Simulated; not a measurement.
# BiEr, PBE: a self-consistent calculation at fixed positions

Program: an electronic-structure code (development build), plane waves with its own PAW datasets. The cell matches entry 1539423 of the Crystallography Open Database, at 1.029 times its volume per atom.

## Input

Lengths are in Å, energies in eV and positions fractional. Keys for the starting density, mixing and convergence are left out.

```yaml
crystal:
  lattice:
    - [0.0, 3.122401, 3.122401]
    - [3.122401, 0.0, 3.122401]
    - [3.122401, 3.122401, 0.0]
  atoms:
    - { symbol: Bi, position: [0.0, 0.0, 0.0] }
    - { symbol: Er, position: [0.5, 0.5, 0.5] }
kpoints:
  mp_grid: { grid: [5, 5, 5], shift: [0.0, 0.0, 0.0] }
magnetization:
  spin_polarized: false
scf:
  occupations: { method: fermi_dirac }
  lower_state_search: "off"
hamiltonian:
  pseudopotentials: { kind: paw }
  xc: pbe
basis:
  ecutwfc: 420
```

## Result

- Free energy: -24484.1340 eV per cell, -12242.0670 eV per atom (its zero depends on the PAW datasets)
- Energy extrapolated to zero smearing: -24483.8567 eV per cell
- Valence electrons: 37
- k-points at the start of the run: 10
- Spin: not polarised

Electrons near each atom are the smooth valence density's integral over a sphere (radii in Å: Bi 1.40, Er 1.40). The spheres may overlap, only waves up to 11 Å⁻¹ are summed, and the values aren't ionic charges.

| Atom | Electrons |
|---|---|
| Bi 1 | 13.07 |
| Er 2 | 19.99 |

Long-wave Fourier components of the smooth valence density, as its integral over the cell times exp(-iG·r), in electrons:

| h k l | d, Å | Re | Im |
|---|---|---|---|
| 1 1 1 | 3.605 | -6.65 | 0.00 |
| 0 0 1 | 3.605 | -6.65 | 0.00 |
| 0 1 0 | 3.605 | -6.65 | 0.00 |
| 1 0 0 | 3.605 | -6.65 | 0.00 |
| 0 1 1 | 3.122 | 23.1 | 0.00 |
| 1 0 1 | 3.122 | 23.1 | 0.00 |
| 1 1 0 | 3.122 | 23.1 | 0.00 |
| 1 1 2 | 2.208 | 16.6 | 0.00 |
| 1 2 1 | 2.208 | 16.6 | 0.00 |
| 1 -1 0 | 2.208 | 16.6 | 0.00 |
| 2 1 1 | 2.208 | 16.6 | 0.00 |
| 0 1 -1 | 2.208 | 16.6 | 0.00 |
| 1 0 -1 | 2.208 | 16.6 | 0.00 |
| 0 1 2 | 1.883 | -5.78 | 0.00 |

This state isn't known to be the ground state.
